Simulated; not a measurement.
# Na, PBE: a self-consistent calculation at fixed positions

Program: an electronic-structure code (development build), plane waves with its own PAW datasets. The system is an isolated atom, molecule or cluster in a periodic box.

## Input

Lengths are in Å, energies in eV and positions fractional. Keys for the starting density, mixing and convergence are left out.

```yaml
crystal:
  lattice:
    - [6.028089, 0.0, 0.0]
    - [0.0, 9.464521, 0.0]
    - [0.0, 0.0, 5.641148]
  atoms:
    - { symbol: Na, position: [0.22541, 0.158618, 0.394069] }
kpoints:
  mp_grid: { grid: [1, 1, 1], shift: [0.0, 0.0, 0.0] }
magnetization:
  spin_polarized: false
scf:
  occupations: { method: fermi_dirac }
  lower_state_search: "off"
hamiltonian:
  pseudopotentials: { kind: paw }
  xc: pbe
basis:
  ecutwfc: 420
```

## Result

- Free energy: -1485.8821 eV per cell, -1485.8821 eV per atom (its zero depends on the PAW datasets)
- Energy extrapolated to zero smearing: -1485.8128 eV per cell
- Valence electrons: 9
- k-points at the start of the run: 1
- Spin: not polarised

Electrons near each atom are the smooth valence density's integral over a sphere (radii in Å: Na 1.40). The spheres may overlap, only waves up to 11 Å⁻¹ are summed, and the values aren't ionic charges.

| Atom | Electrons |
|---|---|
| Na 1 | 8.12 |

Long-wave Fourier components of the smooth valence density, as its integral over the cell times exp(-iG·r), in electrons:

| h k l | d, Å | Re | Im |
|---|---|---|---|
| 0 1 0 | 9.464 | 4.62 | -7.15 |
| 1 0 0 | 6.028 | 1.21 | -7.79 |
| 0 0 1 | 5.641 | -6.11 | -4.80 |
| 1 1 0 | 5.084 | -5.72 | -5.10 |
| 1 -1 0 | 5.084 | 7.00 | -3.12 |
| 0 1 1 | 4.846 | -7.16 | 2.46 |
| 0 1 -1 | 4.846 | 0.69 | 7.54 |
| 0 2 0 | 4.732 | -3.13 | -6.97 |
| 1 0 1 | 4.119 | -5.33 | 4.98 |
| 1 0 -1 | 4.119 | 3.57 | 6.36 |
| 1 1 1 | 3.777 | 1.25 | 7.03 |
| 1 1 -1 | 3.777 | 7.13 | 0.45 |
| 1 -1 1 | 3.777 | -6.93 | -1.74 |
| 1 -1 -1 | 3.777 | -3.33 | 6.32 |

This state isn't known to be the ground state.
